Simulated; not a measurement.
# K2O6NH3, a composed functional: a self-consistent calculation at fixed positions

Program: an electronic-structure code (development build), plane waves with its own PAW datasets. The cell is a known structure type with other elements put in, then strained and with its atoms displaced. It was generated, and needn't be a real material.

## Input

Lengths are in Å, energies in eV and positions fractional. Keys for the starting density, mixing and convergence are left out.

```yaml
crystal:
  lattice:
    - [3.495048, 6.107662, 0.160283]
    - [-3.480682, 6.099368, 0.077933]
    - [0.04534, 0.075724, 3.997108]
  atoms:
    - { symbol: K, position: [0.329929, 0.337669, 0.988248] }
    - { symbol: K, position: [0.664682, 0.679158, 0.993701] }
    - { symbol: O, position: [0.175487, 0.002892, 0.982744] }
    - { symbol: O, position: [0.007316, 0.811115, 0.031828] }
    - { symbol: O, position: [0.816044, 0.178335, 0.003049] }
    - { symbol: "N", position: [0.004536, 0.992671, 0.982418] }
    - { symbol: O, position: [0.451773, 0.551714, 0.508091] }
    - { symbol: O, position: [0.53526, 0.010623, 0.4905] }
    - { symbol: O, position: [0.007112, 0.437137, 0.498848] }
    - { symbol: H, position: [0.305807, 0.698236, 0.490554] }
    - { symbol: H, position: [0.68428, 0.001629, 0.497608] }
    - { symbol: H, position: [0.995667, 0.308501, 0.519625] }
kpoints:
  mp_grid: { grid: [3, 3, 5], shift: [0.5, 0.5, 0.5] }
magnetization:
  spin_polarized: true
scf:
  occupations: { method: fermi_dirac, width: 0.1234 }
hamiltonian:
  pseudopotentials: { kind: paw }
  xc:
    exchange: { pbe: { weight: 1.0, kappa: 1.09, mu: 0.1428 } }
    correlation: { pbesol: 1.0 }
basis:
  ecutwfc: 420
```

## Result

- Free energy: -6844.1163 eV per cell, -570.3430 eV per atom (its zero depends on the PAW datasets)
- Energy extrapolated to zero smearing: -6843.9112 eV per cell
- Valence electrons: 62
- k-points at the start of the run: 23
- Spin: collinear
- Total spin moment of the cell: about 1.9 μB

Electrons near each atom are the smooth valence density's integral over a sphere (radii in Å: K 1.40, O 0.95, N 1.02, H 0.66). The spheres may overlap, only waves up to 11 Å⁻¹ are summed, and the values aren't ionic charges. The spin moments are the program's own, from other spheres that don't overlap.

| Atom | Electrons | Spin moment, μB |
|---|---|---|
| K 1 | 7.84 | 0.01 |
| K 2 | 7.83 | 0.01 |
| O 3 | 5.95 | 0.04 |
| O 4 | 5.88 | 0.04 |
| O 5 | 5.81 | 0.06 |
| N 6 | 6.53 | -0.01 |
| O 7 | 5.58 | 0.21 |
| O 8 | 5.59 | 0.20 |
| O 9 | 5.66 | 0.17 |
| H 10 | 0.92 | 0.00 |
| H 11 | 0.93 | 0.00 |
| H 12 | 1.11 | 0.00 |

Long-wave Fourier components of the smooth valence density, as its integral over the cell times exp(-iG·r), in electrons:

| h k l | d, Å | Re | Im |
|---|---|---|---|
| 1 1 0 | 6.100 | 1.73 | 0.12 |
| 1 0 0 | 6.059 | 2.00 | -1.07 |
| 0 1 0 | 6.050 | 2.41 | -0.16 |
| 0 0 1 | 3.994 | 13.8 | 0.50 |
| 2 1 0 | 3.516 | 9.85 | -2.05 |
| 1 2 0 | 3.510 | 9.14 | 2.23 |
| 1 -1 0 | 3.487 | 9.05 | 2.59 |
| 1 1 1 | 3.402 | 11.5 | 1.11 |
| 1 0 1 | 3.396 | 11.5 | -0.28 |
| 0 1 -1 | 3.335 | 9.42 | 1.38 |
| 0 1 1 | 3.332 | 11.2 | 0.68 |
| 1 1 -1 | 3.284 | 8.80 | 0.55 |
| 1 0 -1 | 3.276 | 9.68 | 0.91 |
| 2 2 0 | 3.050 | 8.56 | 0.83 |

This state isn't known to be the ground state.
